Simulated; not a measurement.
# F6NaBiCs2, a composed functional: a self-consistent calculation at fixed positions

Program: an electronic-structure code (development build), plane waves with its own PAW datasets. The cell is disordered. It was generated, and needn't be a real material.

## Input

Lengths are in Å, energies in eV and positions fractional. Keys for the starting density, mixing and convergence are left out.

```yaml
crystal:
  lattice:
    - [6.739778, 2.275528, -0.864437]
    - [0.372885, 5.582943, -0.854994]
    - [1.116685, -0.286733, 5.65668]
  atoms:
    - { symbol: F, position: [0.839944, 0.19235, 0.379925] }
    - { symbol: F, position: [0.876749, 0.639705, 0.354971] }
    - { symbol: F, position: [0.496813, 0.249014, 0.579741] }
    - { symbol: F, position: [0.03781, 0.885376, 0.337186] }
    - { symbol: F, position: [0.840002, 0.957421, 0.556193] }
    - { symbol: F, position: [0.581095, 0.219545, 0.063893] }
    - { symbol: Na, position: [0.248685, 0.685583, 0.889677] }
    - { symbol: Bi, position: [0.160302, 0.288285, 0.265167] }
    - { symbol: Cs, position: [0.465622, 0.726762, 0.389604] }
    - { symbol: Cs, position: [0.869723, 0.480417, 0.822376] }
kpoints:
  mp_grid: { grid: [3, 4, 3], shift: [0.5, 0.0, 0.0] }
magnetization:
  spin_polarized: false
scf:
  occupations: { method: fermi_dirac, width: 0.0102 }
  lower_state_search: "off"
hamiltonian:
  pseudopotentials: { kind: paw }
  xc: { exchange: slater, correlation: vwn5 }
basis:
  ecutwfc: 420
```

## Result

- Free energy: -29319.8247 eV per cell, -2931.9825 eV per atom (its zero depends on the PAW datasets)
- Energy extrapolated to zero smearing: -29319.8228 eV per cell
- Valence electrons: 84
- k-points at the start of the run: 19
- Spin: not polarised

Electrons near each atom are the smooth valence density's integral over a sphere (radii in Å: F 0.96, Na 1.40, Bi 1.40, Cs 1.40). The spheres may overlap, only waves up to 11 Å⁻¹ are summed, and the values aren't ionic charges.

| Atom | Electrons |
|---|---|
| F 1 | 6.58 |
| F 2 | 6.66 |
| F 3 | 6.54 |
| F 4 | 6.60 |
| F 5 | 6.56 |
| F 6 | 6.55 |
| Na 7 | 8.15 |
| Bi 8 | 12.66 |
| Cs 9 | 6.69 |
| Cs 10 | 6.68 |

Long-wave Fourier components of the smooth valence density, as its integral over the cell times exp(-iG·r), in electrons:

| h k l | d, Å | Re | Im |
|---|---|---|---|
| 1 0 0 | 6.529 | 10.5 | 2.48 |
| 0 0 1 | 5.623 | -15.3 | -17.8 |
| 1 1 0 | 5.160 | 4.17 | 10.7 |
| 0 1 0 | 5.075 | -1.87 | -7.41 |
| 1 0 1 | 4.573 | -9.24 | -20.1 |
| 0 1 -1 | 4.266 | -2.38 | 3.59 |
| 1 1 -1 | 4.051 | 5.62 | -8.02 |
| 1 0 -1 | 4.005 | -3.82 | 0.03 |
| 1 1 1 | 3.594 | -4.34 | 3.61 |
| 2 1 0 | 3.467 | -8.29 | -5.04 |
| 0 1 1 | 3.411 | -15.3 | -3.07 |
| 1 -1 0 | 3.390 | -2.58 | -2.15 |
| 2 0 0 | 3.265 | 1.41 | 5.76 |
| 1 -1 1 | 3.230 | -10.3 | -11.9 |

This state isn't known to be the ground state.
